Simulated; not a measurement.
# Ni2Ag2O4, PBE +U: a self-consistent calculation at fixed positions

Program: an electronic-structure code (development build), plane waves with its own PAW datasets. The cell matches entry 1509486 of the Crystallography Open Database, at 0.964 times its volume per atom.

## Input

Lengths are in Å, energies in eV and positions fractional. Keys for the starting density, mixing and convergence are left out.

```yaml
crystal:
  lattice:
    - [1.45149407, -0.83801435, 12.09660048]
    - [-1.45149407, 0.83802423, 6.04830024]
    - [1.45149407, 2.5140628, 0.0]
  atoms:
    - { symbol: Ni, position: [0.0, 0.5, 0.5] }
    - { symbol: Ni, position: [0.5, 0.5, 0.0] }
    - { symbol: Ag, position: [0.0, 0.0, 0.0] }
    - { symbol: Ag, position: [0.5, 0.0, 0.5] }
    - { symbol: O, position: [0.1155, 0.1155, 0.0] }
    - { symbol: O, position: [0.6155, 0.1155, 0.5] }
    - { symbol: O, position: [0.3845, 0.8845, 0.5] }
    - { symbol: O, position: [0.8845, 0.8845, 0.0] }
kpoints:
  mp_grid: { grid: [4, 7, 6], shift: [0.5, 0.0, 0.0] }
magnetization:
  spin_polarized: true
scf:
  occupations: { method: fermi_dirac }
hamiltonian:
  pseudopotentials: { kind: paw }
  xc: pbe
  hubbard:
    projectors: all-electron-ortho-atomic
    sites: [{ species: Ni, l: d, u_eff: 3.08 }]
basis:
  ecutwfc: 420
```

## Result

- Free energy: -29122.1971 eV per cell, -3640.2746 eV per atom (its zero depends on the PAW datasets)
- Energy extrapolated to zero smearing: -29122.1429 eV per cell
- Valence electrons: 98
- k-points at the start of the run: 56
- Spin: collinear
- Total spin moment of the cell: about 2.0 μB

Electrons near each atom are the smooth valence density's integral over a sphere (radii in Å: Ni 1.38, Ag 1.40, O 0.95). The spheres may overlap, only waves up to 11 Å⁻¹ are summed, and the values aren't ionic charges. The spin moments are the program's own, from other spheres that don't overlap.

| Atom | Electrons | Spin moment, μB |
|---|---|---|
| Ni 1 | 18.72 | 0.99 |
| Ni 2 | 18.72 | 0.99 |
| Ag 3 | 18.15 | -0.03 |
| Ag 4 | 18.15 | -0.03 |
| O 5 | 5.68 | -0.02 |
| O 6 | 5.68 | -0.02 |
| O 7 | 5.68 | -0.02 |
| O 8 | 5.68 | -0.02 |

Long-wave Fourier components of the smooth valence density, as its integral over the cell times exp(-iG·r), in electrons:

| h k l | d, Å | Re | Im |
|---|---|---|---|
| 2 1 0 | 6.048 | -11.9 | 0.00 |
| 4 2 0 | 3.024 | 46.2 | 0.00 |
| 1 0 1 | 2.490 | 8.57 | 0.00 |
| 1 0 -1 | 2.490 | 8.57 | 0.00 |
| 0 1 0 | 2.490 | 8.57 | 0.00 |
| 1 1 1 | 2.423 | 46.7 | 0.00 |
| 1 1 -1 | 2.423 | 46.7 | 0.00 |
| 2 0 0 | 2.423 | 46.7 | 0.00 |
| 2 2 0 | 2.199 | 28.3 | 0.00 |
| 3 1 1 | 2.199 | 28.3 | 0.00 |
| 3 1 -1 | 2.199 | 28.3 | 0.00 |
| 3 2 1 | 2.067 | -15.0 | 0.00 |
| 3 2 -1 | 2.067 | -15.0 | 0.00 |
| 4 1 0 | 2.067 | -15.0 | 0.00 |

This state isn't known to be the ground state.
